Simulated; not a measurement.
# K2LiAlF6, r2SCAN: a self-consistent calculation at fixed positions

Program: an electronic-structure code (development build), plane waves with its own PAW datasets. The cell is strained, with displaced atoms. It was generated, and needn't be a real material.

## Input

Lengths are in Å, energies in eV and positions fractional. Keys for the starting density, mixing and convergence are left out.

```yaml
crystal:
  lattice:
    - [0.030454, 3.913056, 3.926308]
    - [4.067806, -0.088426, 4.045188]
    - [3.955197, 3.919327, 0.024183]
  atoms:
    - { symbol: K, position: [0.25847, 0.252879, 0.219185] }
    - { symbol: K, position: [0.723939, 0.755607, 0.76785] }
    - { symbol: Li, position: [0.541212, 0.483015, 0.467069] }
    - { symbol: Al, position: [0.985976, 0.014731, 0.002791] }
    - { symbol: F, position: [0.816047, 0.227846, 0.20187] }
    - { symbol: F, position: [0.277257, 0.797428, 0.16545] }
    - { symbol: F, position: [0.243198, 0.79086, 0.722128] }
    - { symbol: F, position: [0.785597, 0.221093, 0.721272] }
    - { symbol: F, position: [0.257378, 0.226521, 0.764939] }
    - { symbol: F, position: [0.792059, 0.734193, 0.273428] }
kpoints:
  mp_grid: { grid: [4, 4, 4], shift: [0.5, 0.5, 0.5] }
magnetization:
  spin_polarized: false
scf:
  occupations: { method: methfessel_paxton, width: 0.1719 }
  lower_state_search: "off"
hamiltonian:
  pseudopotentials: { kind: paw }
  xc: r2scan
basis:
  ecutwfc: 500
```

## Result

- Free energy: -8705.2288 eV per cell, -870.5229 eV per atom (its zero depends on the PAW datasets)
- Energy extrapolated to zero smearing: -8705.2288 eV per cell
- Valence electrons: 66
- k-points at the start of the run: 32
- Spin: not polarised

Electrons near each atom are the smooth valence density's integral over a sphere (radii in Å: K 1.40, Li 1.40, Al 1.40, F 0.96). The spheres may overlap, only waves up to 11 Å⁻¹ are summed, and the values aren't ionic charges.

| Atom | Electrons |
|---|---|
| K 1 | 7.87 |
| K 2 | 7.90 |
| Li 3 | 3.03 |
| Al 4 | 4.06 |
| F 5 | 6.84 |
| F 6 | 6.81 |
| F 7 | 6.75 |
| F 8 | 6.77 |
| F 9 | 6.78 |
| F 10 | 6.76 |

Long-wave Fourier components of the smooth valence density, as its integral over the cell times exp(-iG·r), in electrons:

| h k l | d, Å | Re | Im |
|---|---|---|---|
| 0 1 0 | 4.715 | 5.07 | -0.57 |
| 1 1 1 | 4.577 | 0.22 | -0.56 |
| 0 0 1 | 4.541 | 3.57 | 0.75 |
| 1 0 0 | 4.531 | 2.16 | -0.39 |
| 0 1 1 | 3.994 | 3.03 | 1.88 |
| 1 1 0 | 3.971 | 2.01 | -6.38 |
| 1 0 1 | 3.959 | 2.63 | -5.89 |
| 1 2 1 | 2.867 | 0.94 | 2.05 |
| 1 -1 0 | 2.840 | 1.74 | -0.09 |
| 0 1 -1 | 2.837 | 2.24 | -2.58 |
| 1 1 2 | 2.784 | 1.40 | -8.51 |
| 2 1 1 | 2.772 | 1.16 | 2.91 |
| 1 0 -1 | 2.767 | -0.03 | -1.59 |
| 0 2 1 | 2.448 | -3.57 | -0.44 |

This state isn't known to be the ground state.
